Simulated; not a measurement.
# Nd4Tl2, PBE: a self-consistent calculation at fixed positions

Program: an electronic-structure code (development build), plane waves with its own PAW datasets. The cell matches entry 1523453 of the Crystallography Open Database, at 0.965 times its volume per atom.

## Input

Lengths are in Å, energies in eV and positions fractional. Keys for the starting density, mixing and convergence are left out.

```yaml
crystal:
  lattice:
    - [5.45451069, 0.0, 0.0]
    - [-2.72725535, 4.7237446, 0.0]
    - [0.0, 0.0, 6.73513494]
  atoms:
    - { symbol: Nd, position: [0.0, 0.0, 0.0], spin: 3.0 }
    - { symbol: Nd, position: [0.0, 0.0, 0.5], spin: 3.0 }
    - { symbol: Tl, position: [0.3333, 0.6667, 0.25], spin: 0.0 }
    - { symbol: Tl, position: [0.6666, 0.3333, 0.75], spin: 0.0 }
    - { symbol: Nd, position: [0.3333, 0.6667, 0.75], spin: 3.0 }
    - { symbol: Nd, position: [0.6666, 0.3333, 0.25], spin: 3.0 }
kpoints:
  mp_grid: { grid: [4, 4, 3], shift: [0.0, 0.0, 0.0] }
magnetization:
  spin_polarized: true
scf:
  occupations: { method: fermi_dirac, width: 0.0902 }
hamiltonian:
  pseudopotentials: { kind: paw }
  xc: pbe
basis:
  ecutwfc: 420
```

## Result

- Free energy: -52213.8936 eV per cell, -8702.3156 eV per atom (its zero depends on the PAW datasets)
- Energy extrapolated to zero smearing: -52213.6373 eV per cell
- Valence electrons: 82
- k-points at the start of the run: 26 (the crystal's symmetry wasn't imposed)
- Spin: collinear
- Total spin moment of the cell: about 15.1 μB

Electrons near each atom are the smooth valence density's integral over a sphere (radii in Å: Nd 1.40, Tl 1.40). The spheres may overlap, only waves up to 11 Å⁻¹ are summed, and the values aren't ionic charges. The spin moments are the program's own, from other spheres that don't overlap.

| Atom | Electrons | Spin moment, μB |
|---|---|---|
| Nd 1 | 11.62 | 3.62 |
| Nd 2 | 11.63 | 3.65 |
| Tl 3 | 11.47 | -0.03 |
| Tl 4 | 11.47 | -0.03 |
| Nd 5 | 11.63 | 3.43 |
| Nd 6 | 11.63 | 3.43 |

Long-wave Fourier components of the smooth valence density, as its integral over the cell times exp(-iG·r), in electrons:

| h k l | d, Å | Re | Im |
|---|---|---|---|
| 1 -1 1 | 3.867 | 0.33 | 0.00 |
| 1 -1 -1 | 3.867 | -0.35 | 0.00 |
| 1 0 1 | 3.867 | -0.35 | 0.00 |
| 1 0 -1 | 3.867 | 0.32 | 0.00 |
| 0 1 1 | 3.867 | 0.32 | 0.00 |
| 0 1 -1 | 3.867 | -0.35 | 0.00 |
| 0 0 2 | 3.368 | -15.7 | 0.00 |
| 1 -1 2 | 2.742 | 23.6 | 0.00 |
| 1 -1 -2 | 2.742 | 23.6 | 0.00 |
| 1 0 2 | 2.742 | 23.6 | 0.00 |
| 1 0 -2 | 2.742 | 23.6 | 0.00 |
| 0 1 2 | 2.742 | 23.6 | 0.00 |
| 0 1 -2 | 2.742 | 23.6 | 0.00 |
| 2 -1 0 | 2.727 | 35.5 | 0.01 |

This state isn't known to be the ground state. An open f shell has many self-consistent states, and a run often ends in a higher one.
